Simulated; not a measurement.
# Se2CrCuY2F2O2, r2SCAN: a self-consistent calculation at fixed positions

Program: an electronic-structure code (development build), plane waves with its own PAW datasets. The cell is a stack of two films. It was generated, and needn't be a real material.

## Input

Lengths are in Å, energies in eV and positions fractional. Keys for the starting density, mixing and convergence are left out.

```yaml
crystal:
  lattice:
    - [3.76106, 0.082818, -0.062085]
    - [-1.808807, 3.261358, 0.060029]
    - [-0.21661, 0.116778, 12.930057]
  atoms:
    - { symbol: Se, position: [0.668496, 0.470909, 0.095066], spin: 0.0 }
    - { symbol: Cr, position: [0.26844, 0.7842, 0.183297], spin: 3.0 }
    - { symbol: Cu, position: [0.349047, 0.804714, 0.4013], spin: 1.0 }
    - { symbol: Se, position: [0.073958, 0.152037, 0.283468], spin: 0.0 }
    - { symbol: "Y", position: [0.94188, 0.299901, 0.61254], spin: 0.0 }
    - { symbol: "Y", position: [0.240729, 0.808264, 0.893287], spin: 0.0 }
    - { symbol: F, position: [0.98188, 0.288725, 0.804757], spin: 0.0 }
    - { symbol: F, position: [0.26088, 0.8521, 0.675981], spin: 0.0 }
    - { symbol: O, position: [0.61172, 0.572155, 0.910311], spin: 0.0 }
    - { symbol: O, position: [0.634736, 0.586041, 0.573766], spin: 0.0 }
kpoints:
  mp_grid: { grid: [5, 6, 2], shift: [0.5, 0.5, 0.5] }
magnetization:
  spin_polarized: true
scf:
  occupations: { method: methfessel_paxton, width: 0.1617 }
hamiltonian:
  pseudopotentials: { kind: paw }
  xc: r2scan
basis:
  ecutwfc: 500
```

## Result

- Free energy: -31456.8323 eV per cell, -3145.6832 eV per atom (its zero depends on the PAW datasets)
- Energy extrapolated to zero smearing: -31456.8334 eV per cell
- Valence electrons: 113
- k-points at the start of the run: 30
- Spin: collinear
- Total spin moment of the cell: about 3.0 μB

Electrons near each atom are the smooth valence density's integral over a sphere (radii in Å: Se 1.40, Cr 1.40, Cu 1.40, Y 1.40, F 0.96, O 0.95). The spheres may overlap, only waves up to 11 Å⁻¹ are summed, and the values aren't ionic charges. The spin moments are the program's own, from other spheres that don't overlap.

| Atom | Electrons | Spin moment, μB |
|---|---|---|
| Se 1 | 15.26 | -0.11 |
| Cr 2 | 13.56 | 2.79 |
| Cu 3 | 18.18 | 0.00 |
| Se 4 | 15.29 | -0.04 |
| Y 5 | 9.20 | 0.00 |
| Y 6 | 9.21 | 0.00 |
| F 7 | 6.80 | 0.00 |
| F 8 | 6.82 | 0.00 |
| O 9 | 5.83 | -0.04 |
| O 10 | 5.75 | 0.01 |

Long-wave Fourier components of the smooth valence density, as its integral over the cell times exp(-iG·r), in electrons:

| h k l | d, Å | Re | Im |
|---|---|---|---|
| 0 0 1 | 12.923 | -0.80 | -15.6 |
| 0 0 2 | 6.462 | -10.5 | -0.81 |
| 0 0 3 | 4.308 | -1.26 | 4.53 |
| 1 0 0 | 3.329 | -1.14 | -19.3 |
| 0 1 0 | 3.300 | -3.73 | 16.1 |
| 1 0 -1 | 3.240 | 9.96 | 6.95 |
| 0 0 4 | 3.231 | -29.4 | 2.32 |
| 0 1 1 | 3.212 | -7.16 | -10.7 |
| 1 0 1 | 3.208 | -13.9 | 16.0 |
| 1 -1 0 | 3.205 | -16.6 | -0.67 |
| 0 1 -1 | 3.183 | -18.7 | 3.73 |
| 1 -1 -1 | 3.138 | 10.4 | -13.5 |
| 1 -1 1 | 3.083 | 6.87 | -16.4 |
| 1 0 -2 | 2.984 | -36.6 | 15.4 |

This state isn't known to be the ground state.
